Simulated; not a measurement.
# Sb2SiMn3Dy3, a composed functional: a self-consistent calculation at fixed positions

Program: an electronic-structure code (development build), plane waves with its own PAW datasets. The cell is a slab in vacuum. It was generated, and needn't be a real material.

## Input

Lengths are in Å, energies in eV and positions fractional. Keys for the starting density, mixing and convergence are left out.

```yaml
crystal:
  lattice:
    - [4.456653, 0.0, 0.0]
    - [0.00228, -7.328101, 0.0]
    - [0.0, 0.0, 19.160432]
  atoms:
    - { symbol: Sb, position: [0.979994, 0.553004, 0.064898] }
    - { symbol: Sb, position: [0.981709, 0.067298, 0.172436] }
    - { symbol: Si, position: [0.498627, 0.553736, 0.288371] }
    - { symbol: Mn, position: [0.998055, 0.698266, 0.203522] }
    - { symbol: Mn, position: [2.0e-05, 0.299769, 0.287228] }
    - { symbol: Mn, position: [0.00604, 0.193644, 0.040279] }
    - { symbol: Dy, position: [0.506028, 0.843304, 0.102077] }
    - { symbol: Dy, position: [0.481738, 0.000199, 0.288695] }
    - { symbol: Dy, position: [0.50976, 0.343402, 0.141132] }
kpoints:
  mp_grid: { grid: [4, 3, 1], shift: [0.0, 0.0, 0.0] }
magnetization:
  spin_polarized: false
scf:
  occupations: { method: fermi_dirac }
  lower_state_search: standard
hamiltonian:
  pseudopotentials: { kind: paw }
  xc: { exchange: r2scan, correlation: pbesol }
basis:
  ecutwfc: 500
```

## Result

- Free energy: -57247.6302 eV per cell, -6360.8478 eV per atom (its zero depends on the PAW datasets)
- Energy extrapolated to zero smearing: -57247.0660 eV per cell
- Valence electrons: 139
- k-points at the start of the run: 7
- Spin: not polarised

Electrons near each atom are the smooth valence density's integral over a sphere (radii in Å: Sb 1.40, Si 1.40, Mn 1.40, Dy 1.40). The spheres may overlap, only waves up to 11 Å⁻¹ are summed, and the values aren't ionic charges.

| Atom | Electrons |
|---|---|
| Sb 1 | 13.27 |
| Sb 2 | 13.39 |
| Si 3 | 2.89 |
| Mn 4 | 14.06 |
| Mn 5 | 14.00 |
| Mn 6 | 14.09 |
| Dy 7 | 17.79 |
| Dy 8 | 17.73 |
| Dy 9 | 17.81 |

Long-wave Fourier components of the smooth valence density, as its integral over the cell times exp(-iG·r), in electrons:

| h k l | d, Å | Re | Im |
|---|---|---|---|
| 0 0 1 | 19.160 | 58.3 | -101 |
| 0 0 2 | 9.580 | -28.8 | -56.6 |
| 0 1 0 | 7.328 | 10.3 | -13.2 |
| 0 1 1 | 6.845 | -11.7 | -13.1 |
| 0 1 -1 | 6.845 | 4.81 | 9.16 |
| 0 0 3 | 6.387 | -8.45 | -10.3 |
| 0 1 2 | 5.821 | -7.25 | 5.94 |
| 0 1 -2 | 5.821 | -16.4 | -2.45 |
| 0 1 3 | 4.815 | 6.16 | -2.59 |
| 0 1 -3 | 4.815 | -0.19 | -21.2 |
| 0 0 4 | 4.790 | -3.61 | -28.0 |
| 1 0 0 | 4.457 | 11.3 | 2.25 |
| 1 0 1 | 4.341 | 11.4 | -0.23 |
| 1 0 -1 | 4.341 | 9.18 | 6.32 |

This state isn't known to be the ground state.
